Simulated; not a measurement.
# RuLiF2, r2SCAN: a self-consistent calculation at fixed positions

Program: an electronic-structure code (development build), plane waves with its own PAW datasets. The cell is a known structure type with other elements put in, at an estimated volume. It was generated, and needn't be a real material.

## Input

Lengths are in Å, energies in eV and positions fractional. Keys for the starting density, mixing and convergence are left out.

```yaml
crystal:
  lattice:
    - [3.123751, 0.0, 0.0]
    - [-1.561875, 2.705251, 0.0]
    - [-1.561875, 0.90175, 4.930427]
  atoms:
    - { symbol: Ru, position: [0.0, 0.0, 0.0] }
    - { symbol: Li, position: [0.5, 0.5, 0.5] }
    - { symbol: F, position: [0.25, 0.75, 0.75] }
    - { symbol: F, position: [0.75, 0.25, 0.25] }
kpoints:
  mp_grid: { grid: [7, 7, 4], shift: [0.0, 0.0, 0.0] }
magnetization:
  spin_polarized: false
scf:
  occupations: { method: fermi_dirac }
  lower_state_search: "off"
hamiltonian:
  pseudopotentials: { kind: paw }
  xc: r2scan
basis:
  ecutwfc: 500
```

## Result

- Free energy: -7713.4908 eV per cell, -1928.3727 eV per atom (its zero depends on the PAW datasets)
- Energy extrapolated to zero smearing: -7713.4344 eV per cell
- Valence electrons: 33
- k-points at the start of the run: 60
- Spin: not polarised

Electrons near each atom are the smooth valence density's integral over a sphere (radii in Å: Ru 1.40, Li 1.40, F 0.96). The spheres may overlap, only waves up to 11 Å⁻¹ are summed, and the values aren't ionic charges.

| Atom | Electrons |
|---|---|
| Ru 1 | 15.13 |
| Li 2 | 2.87 |
| F 3 | 6.77 |
| F 4 | 6.77 |

Long-wave Fourier components of the smooth valence density, as its integral over the cell times exp(-iG·r), in electrons:

| h k l | d, Å | Re | Im |
|---|---|---|---|
| 0 0 1 | 4.930 | 10.8 | 0.00 |
| 0 1 0 | 2.661 | 6.97 | 0.00 |
| 1 0 0 | 2.661 | 6.97 | 0.00 |
| 1 -1 -1 | 2.661 | 6.97 | 0.00 |
| 1 -1 0 | 2.541 | 0.11 | 0.00 |
| 0 1 1 | 2.541 | 0.11 | 0.00 |
| 1 0 -1 | 2.541 | 0.11 | 0.00 |
| 0 1 -1 | 2.183 | 16.9 | 0.00 |
| 1 0 1 | 2.183 | 16.9 | 0.00 |
| 1 -1 -2 | 2.183 | 16.9 | 0.00 |
| 0 1 2 | 1.996 | 4.50 | 0.00 |
| 1 -1 1 | 1.996 | 4.50 | 0.00 |
| 1 0 -2 | 1.996 | 4.50 | 0.00 |
| 0 1 -2 | 1.665 | 2.60 | 0.00 |

This state isn't known to be the ground state.
